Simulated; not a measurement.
# S2N6C6Na2, PBE: a self-consistent calculation at fixed positions

Program: an electronic-structure code (development build), plane waves with its own PAW datasets. The cell is a known structure type with other elements put in, at an estimated volume. It was generated, and needn't be a real material.

## Input

Lengths are in Å, energies in eV and positions fractional. Keys for the starting density, mixing and convergence are left out.

```yaml
crystal:
  lattice:
    - [6.783915, 0.0, 0.0]
    - [-3.391958, 5.875049, 0.0]
    - [-3.391958, 1.95835, 6.581831]
  atoms:
    - { symbol: S, position: [0.0, 0.0, 0.0] }
    - { symbol: S, position: [0.5, 0.5, 0.50001] }
    - { symbol: "N", position: [0.43674, 0.27566, 0.30972] }
    - { symbol: "N", position: [0.72434, 0.85136, 0.30972] }
    - { symbol: "N", position: [0.14864, 0.56326, 0.30972] }
    - { symbol: "N", position: [0.56326, 0.72434, 0.69028] }
    - { symbol: "N", position: [0.27566, 0.14864, 0.69028] }
    - { symbol: "N", position: [0.85136, 0.43674, 0.69028] }
    - { symbol: C, position: [0.2913, 0.1839, 0.1791] }
    - { symbol: C, position: [0.8161, 0.9283, 0.1791] }
    - { symbol: C, position: [0.0717, 0.7087, 0.1791] }
    - { symbol: C, position: [0.7087, 0.8161, 0.8209] }
    - { symbol: C, position: [0.1839, 0.0717, 0.8209] }
    - { symbol: C, position: [0.9283, 0.2913, 0.8209] }
    - { symbol: Na, position: [0.19424, 0.80576, 0.58272] }
    - { symbol: Na, position: [0.80576, 0.19424, 0.41728] }
kpoints:
  mp_grid: { grid: [3, 3, 3], shift: [0.0, 0.0, 0.0] }
magnetization:
  spin_polarized: false
scf:
  occupations: { method: fermi_dirac }
  lower_state_search: "off"
hamiltonian:
  pseudopotentials: { kind: paw }
  xc: pbe
total_charge: 1
basis:
  ecutwfc: 420
```

## Result

- Free energy: -8575.0213 eV per cell, -535.9388 eV per atom (its zero depends on the PAW datasets)
- Energy extrapolated to zero smearing: -8574.8897 eV per cell
- Valence electrons: 83
- k-points at the start of the run: 6
- Spin: not polarised

Electrons near each atom are the smooth valence density's integral over a sphere (radii in Å: S 1.32, N 1.02, C 1.06, Na 1.40). The spheres may overlap, only waves up to 11 Å⁻¹ are summed, and the values aren't ionic charges.

| Atom | Electrons |
|---|---|
| S 1 | 5.74 |
| S 2 | 4.82 |
| N 3 | 5.18 |
| N 4 | 5.18 |
| N 5 | 5.18 |
| N 6 | 5.18 |
| N 7 | 5.18 |
| N 8 | 5.18 |
| C 9 | 4.46 |
| C 10 | 4.46 |
| C 11 | 4.46 |
| C 12 | 4.46 |
| C 13 | 4.46 |
| C 14 | 4.46 |
| Na 15 | 8.17 |
| Na 16 | 8.17 |

Long-wave Fourier components of the smooth valence density, as its integral over the cell times exp(-iG·r), in electrons:

| h k l | d, Å | Re | Im |
|---|---|---|---|
| 0 0 1 | 6.582 | -15.3 | 0.00 |
| 0 1 0 | 5.631 | 7.92 | 0.00 |
| 1 0 0 | 5.631 | 7.92 | 0.00 |
| 1 -1 -1 | 5.631 | 7.92 | 0.00 |
| 0 1 1 | 5.049 | 5.57 | 0.00 |
| 1 0 -1 | 5.049 | 5.57 | 0.00 |
| 1 -1 0 | 5.049 | 5.57 | 0.00 |
| 0 1 -1 | 3.779 | 9.09 | 0.00 |
| 1 0 1 | 3.779 | 9.09 | 0.00 |
| 1 -1 -2 | 3.779 | 9.09 | 0.00 |
| 1 1 0 | 3.392 | 5.61 | 0.00 |
| 1 -2 -1 | 3.392 | 5.61 | 0.00 |
| 2 -1 -1 | 3.392 | 5.61 | 0.00 |
| 0 0 2 | 3.291 | -12.3 | 0.00 |

This state isn't known to be the ground state.
